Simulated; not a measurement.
# MgCNi3Si2Cr2Zr, r2SCAN: a self-consistent calculation at fixed positions

Program: an electronic-structure code (development build), plane waves with its own PAW datasets. The cell is a stack of two films. It was generated, and needn't be a real material.

## Input

Lengths are in Å, energies in eV and positions fractional. Keys for the starting density, mixing and convergence are left out.

```yaml
crystal:
  lattice:
    - [3.921341, -0.003248, -0.053425]
    - [-0.003248, 3.92733, -0.0106]
    - [-0.128456, -0.025486, 9.345834]
  atoms:
    - { symbol: Mg, position: [0.882076, 0.882046, 0.320249] }
    - { symbol: C, position: [0.387076, 0.376218, 0.110524] }
    - { symbol: Ni, position: [0.382731, 0.383423, 0.314379] }
    - { symbol: Ni, position: [0.877633, 0.371367, 0.104208] }
    - { symbol: Ni, position: [0.382129, 0.883124, 0.107737] }
    - { symbol: Si, position: [0.17236, 0.602148, 0.761312] }
    - { symbol: Si, position: [0.167315, 0.60259, 0.514906] }
    - { symbol: Cr, position: [0.661344, 0.608317, 0.914704] }
    - { symbol: Cr, position: [0.165044, 0.107798, 0.914601] }
    - { symbol: Zr, position: [0.674163, 0.10289, 0.640081] }
kpoints:
  mp_grid: { grid: [5, 5, 2], shift: [0.5, 0.5, 0.0] }
magnetization:
  spin_polarized: false
scf:
  occupations: { method: methfessel_paxton, width: 0.0846 }
  lower_state_search: "off"
hamiltonian:
  pseudopotentials: { kind: paw }
  xc: r2scan
basis:
  ecutwfc: 500
```

## Result

- Free energy: -31950.3196 eV per cell, -3195.0320 eV per atom (its zero depends on the PAW datasets)
- Energy extrapolated to zero smearing: -31950.3203 eV per cell
- Valence electrons: 116
- k-points at the start of the run: 26
- Spin: not polarised

Electrons near each atom are the smooth valence density's integral over a sphere (radii in Å: Mg 1.40, C 1.06, Ni 1.38, Si 1.40, Cr 1.40, Zr 1.40). The spheres may overlap, only waves up to 11 Å⁻¹ are summed, and the values aren't ionic charges.

| Atom | Electrons |
|---|---|
| Mg 1 | 9.08 |
| C 2 | 3.98 |
| Ni 3 | 17.90 |
| Ni 4 | 18.25 |
| Ni 5 | 18.24 |
| Si 6 | 3.81 |
| Si 7 | 3.58 |
| Cr 8 | 13.68 |
| Cr 9 | 13.71 |
| Zr 10 | 9.81 |

Long-wave Fourier components of the smooth valence density, as its integral over the cell times exp(-iG·r), in electrons:

| h k l | d, Å | Re | Im |
|---|---|---|---|
| 0 0 1 | 9.343 | 32.0 | -22.6 |
| 0 0 2 | 4.672 | 1.30 | -3.96 |
| 0 1 0 | 3.927 | -3.75 | -9.88 |
| 1 0 0 | 3.920 | -9.73 | -3.22 |
| 1 0 -1 | 3.651 | 10.1 | -6.94 |
| 0 1 -1 | 3.627 | 2.27 | -7.29 |
| 0 1 1 | 3.613 | -5.18 | 9.72 |
| 1 0 1 | 3.580 | -7.44 | 2.83 |
| 0 0 3 | 3.114 | 10.5 | 0.41 |
| 1 0 -2 | 3.044 | -2.70 | 1.19 |
| 0 1 -2 | 3.014 | 4.98 | 10.1 |
| 0 1 2 | 2.998 | -0.48 | -3.90 |
| 1 0 2 | 2.963 | 10.9 | 3.64 |
| 1 -1 0 | 2.777 | 6.20 | -2.71 |

This state isn't known to be the ground state.
